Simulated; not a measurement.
# O8Ga2P2, PBE: a self-consistent calculation at fixed positions

Program: an electronic-structure code (development build), plane waves with its own PAW datasets. The cell matches entry 1532560 of the Crystallography Open Database, at 0.981 times its volume per atom.

## Input

Lengths are in Å, energies in eV and positions fractional. Keys for the starting density, mixing and convergence are left out.

```yaml
crystal:
  lattice:
    - [3.471595, 3.459075, 0.0]
    - [3.471595, -3.459075, 0.0]
    - [0.0, 0.0, -6.833691]
  atoms:
    - { symbol: O, position: [0.228, 0.176, 0.813] }
    - { symbol: O, position: [0.772, 0.824, 0.313] }
    - { symbol: O, position: [0.176, 0.228, 0.187] }
    - { symbol: O, position: [0.824, 0.772, 0.687] }
    - { symbol: O, position: [0.612, 0.27, 0.031] }
    - { symbol: O, position: [0.388, 0.73, 0.531] }
    - { symbol: O, position: [0.27, 0.612, 0.969] }
    - { symbol: O, position: [0.73, 0.388, 0.469] }
    - { symbol: Ga, position: [0.186, 0.814, 0.75] }
    - { symbol: Ga, position: [0.814, 0.186, 0.25] }
    - { symbol: P, position: [0.316, 0.316, 0.0] }
    - { symbol: P, position: [0.684, 0.684, 0.5] }
kpoints:
  mp_grid: { grid: [4, 4, 3], shift: [0.0, 0.0, 0.0] }
magnetization:
  spin_polarized: false
scf:
  occupations: { method: fermi_dirac }
  lower_state_search: "off"
hamiltonian:
  pseudopotentials: { kind: paw }
  xc: pbe
basis:
  ecutwfc: 420
```

## Result

- Free energy: -13621.6063 eV per cell, -1135.1339 eV per atom (its zero depends on the PAW datasets)
- Energy extrapolated to zero smearing: -13621.6063 eV per cell
- Valence electrons: 84
- k-points at the start of the run: 14
- Spin: not polarised

Electrons near each atom are the smooth valence density's integral over a sphere (radii in Å: O 0.95, Ga 1.40, P 1.39). The spheres may overlap, only waves up to 11 Å⁻¹ are summed, and the values aren't ionic charges.

| Atom | Electrons |
|---|---|
| O 1 | 5.97 |
| O 2 | 5.97 |
| O 3 | 5.97 |
| O 4 | 5.97 |
| O 5 | 6.01 |
| O 6 | 6.01 |
| O 7 | 6.01 |
| O 8 | 6.01 |
| Ga 9 | 13.24 |
| Ga 10 | 13.24 |
| P 11 | 10.66 |
| P 12 | 10.66 |

Long-wave Fourier components of the smooth valence density, as its integral over the cell times exp(-iG·r), in electrons:

| h k l | d, Å | Re | Im |
|---|---|---|---|
| 0 1 0 | 4.901 | 2.65 | 0.00 |
| 1 0 0 | 4.901 | 2.65 | 0.00 |
| 0 1 1 | 3.982 | -22.6 | -15.4 |
| 0 1 -1 | 3.982 | 22.6 | -15.4 |
| 1 0 1 | 3.982 | 22.6 | -15.4 |
| 1 0 -1 | 3.982 | -22.6 | -15.4 |
| 1 1 0 | 3.472 | 14.7 | 0.00 |
| 1 -1 0 | 3.459 | -1.57 | 0.00 |
| 0 0 2 | 3.417 | -10.8 | 0.00 |
| 1 1 1 | 3.095 | 0.00 | 10.5 |
| 1 1 -1 | 3.095 | 0.00 | 10.5 |
| 1 -1 1 | 3.086 | 15.4 | 0.00 |
| 1 -1 -1 | 3.086 | -15.4 | 0.00 |
| 0 1 2 | 2.803 | -18.6 | -0.20 |

This state isn't known to be the ground state.
